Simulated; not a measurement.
# Cl2Si2Zr2, a composed functional: a self-consistent calculation at fixed positions

Program: an electronic-structure code (development build), plane waves with its own PAW datasets. The cell is a known structure type with other elements put in, at an estimated volume. It was generated, and needn't be a real material.

## Input

Lengths are in Å, energies in eV and positions fractional. Keys for the starting density, mixing and convergence are left out.

```yaml
crystal:
  lattice:
    - [1.907043, 3.303094, 0.0]
    - [-1.907043, 3.303094, 0.0]
    - [0.0, -2.202063, 9.761974]
  atoms:
    - { symbol: Cl, position: [0.3868, 0.3868, 0.1604] }
    - { symbol: Cl, position: [0.6132, 0.6132, 0.8396] }
    - { symbol: Si, position: [0.2039, 0.2039, 0.6117] }
    - { symbol: Si, position: [0.7961, 0.7961, 0.3883] }
    - { symbol: Zr, position: [0.1194, 0.1194, 0.3582] }
    - { symbol: Zr, position: [0.8806, 0.8806, 0.6418] }
kpoints:
  mp_grid: { grid: [6, 6, 2], shift: [0.5, 0.5, 0.5] }
magnetization:
  spin_polarized: false
scf:
  occupations: { method: fermi_dirac }
  lower_state_search: "off"
hamiltonian:
  pseudopotentials: { kind: paw }
  xc:
    exchange: { pbe: { weight: 1.0, kappa: 1.099, mu: 0.122 } }
    correlation: pbesol
total_charge: 1
basis:
  ecutwfc: 420
```

## Result

- Free energy: -11628.4254 eV per cell, -1938.0709 eV per atom (its zero depends on the PAW datasets)
- Energy extrapolated to zero smearing: -11628.3819 eV per cell
- Valence electrons: 45
- k-points at the start of the run: 21
- Spin: not polarised

Electrons near each atom are the smooth valence density's integral over a sphere (radii in Å: Cl 1.28, Si 1.40, Zr 1.40). The spheres may overlap, only waves up to 11 Å⁻¹ are summed, and the values aren't ionic charges.

| Atom | Electrons |
|---|---|
| Cl 1 | 6.00 |
| Cl 2 | 6.00 |
| Si 3 | 4.27 |
| Si 4 | 4.27 |
| Zr 5 | 10.68 |
| Zr 6 | 10.68 |

Long-wave Fourier components of the smooth valence density, as its integral over the cell times exp(-iG·r), in electrons:

| h k l | d, Å | Re | Im |
|---|---|---|---|
| 0 0 1 | 9.762 | -12.3 | 0.00 |
| 0 0 2 | 4.881 | -7.16 | 0.00 |
| 0 1 0 | 3.282 | 4.47 | 0.00 |
| 1 1 -1 | 3.282 | 4.47 | 0.00 |
| 1 0 0 | 3.282 | 4.47 | 0.00 |
| 0 0 3 | 3.254 | 5.27 | 0.00 |
| 0 1 -1 | 3.222 | -0.20 | 0.00 |
| 1 1 0 | 3.222 | -0.21 | 0.00 |
| 1 0 -1 | 3.222 | -0.20 | 0.00 |
| 0 1 1 | 3.011 | -17.5 | 0.00 |
| 1 1 -2 | 3.011 | -17.5 | 0.00 |
| 1 0 1 | 3.011 | -17.5 | 0.00 |
| 1 1 1 | 2.877 | -1.30 | 0.00 |
| 0 1 -2 | 2.877 | -1.30 | 0.00 |

This state isn't known to be the ground state.
